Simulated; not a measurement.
# Hf4Si4Te3Se, r2SCAN: a self-consistent calculation at fixed positions

Program: an electronic-structure code (development build), plane waves with its own PAW datasets. The cell is a crystal's, with a point defect. It was generated, and needn't be a real material.

## Input

Lengths are in Å, energies in eV and positions fractional. Keys for the starting density, mixing and convergence are left out.

```yaml
crystal:
  lattice:
    - [7.560004, 0.11904, -0.097108]
    - [0.05952, 3.612231, 0.046275]
    - [3.651274, 0.182204, 10.098645]
  atoms:
    - { symbol: Hf, position: [0.418662, 0.431625, 0.216545] }
    - { symbol: Hf, position: [0.899993, 0.51662, 0.212297] }
    - { symbol: Hf, position: [0.366745, 0.034468, 0.784192] }
    - { symbol: Hf, position: [0.850415, 0.977881, 0.777359] }
    - { symbol: Si, position: [0.004762, 0.008475, 0.007409] }
    - { symbol: Si, position: [0.484157, 0.007206, 0.015829] }
    - { symbol: Si, position: [0.260447, 0.487768, 0.012921] }
    - { symbol: Si, position: [0.726601, 0.49513, 0.999584] }
    - { symbol: Te, position: [0.184602, 0.493858, 0.636503] }
    - { symbol: Te, position: [0.688398, 0.502835, 0.639775] }
    - { symbol: Se, position: [0.098563, 0.069275, 0.34358] }
    - { symbol: Te, position: [0.558713, 0.97428, 0.348732] }
kpoints:
  mp_grid: { grid: [3, 5, 2], shift: [0.0, 0.5, 0.5] }
magnetization:
  spin_polarized: true
scf:
  occupations: { method: gaussian, width: 0.0244 }
hamiltonian:
  pseudopotentials: { kind: paw }
  xc: r2scan
total_charge: -1
basis:
  ecutwfc: 500
```

## Result

- Free energy: -91946.1109 eV per cell, -7662.1759 eV per atom (its zero depends on the PAW datasets)
- Energy extrapolated to zero smearing: -91946.1101 eV per cell
- Valence electrons: 185
- k-points at the start of the run: 15
- Spin: collinear, with every site's spin moment under 0.01 μB

Electrons near each atom are the smooth valence density's integral over a sphere (radii in Å: Hf 1.40, Si 1.40, Te 1.40, Se 1.40). The spheres may overlap, only waves up to 11 Å⁻¹ are summed, and the values aren't ionic charges.

| Atom | Electrons |
|---|---|
| Hf 1 | 24.18 |
| Hf 2 | 23.86 |
| Hf 3 | 23.86 |
| Hf 4 | 23.88 |
| Si 5 | 3.36 |
| Si 6 | 3.66 |
| Si 7 | 3.52 |
| Si 8 | 3.45 |
| Te 9 | 14.25 |
| Te 10 | 14.32 |
| Se 11 | 15.09 |
| Te 12 | 14.39 |

Long-wave Fourier components of the smooth valence density, as its integral over the cell times exp(-iG·r), in electrons:

| h k l | d, Å | Re | Im |
|---|---|---|---|
| 0 0 1 | 10.142 | -1.92 | -2.54 |
| 1 0 0 | 7.141 | -5.05 | 0.12 |
| 1 0 1 | 7.020 | -3.69 | 2.90 |
| 1 0 -1 | 5.105 | 2.10 | 1.16 |
| 0 0 2 | 5.071 | -84.1 | -4.21 |
| 1 0 2 | 4.974 | 7.04 | -5.88 |
| 2 0 1 | 3.777 | -1.36 | -9.63 |
| 1 0 -2 | 3.614 | -2.68 | 0.04 |
| 0 1 0 | 3.610 | 1.17 | -11.5 |
| 2 0 0 | 3.571 | 5.11 | 37.7 |
| 1 0 3 | 3.536 | 2.67 | -3.67 |
| 2 0 2 | 3.510 | -5.43 | -39.9 |
| 0 1 1 | 3.429 | -6.38 | 37.5 |
| 0 0 3 | 3.381 | 0.83 | 2.40 |

This state isn't known to be the ground state.
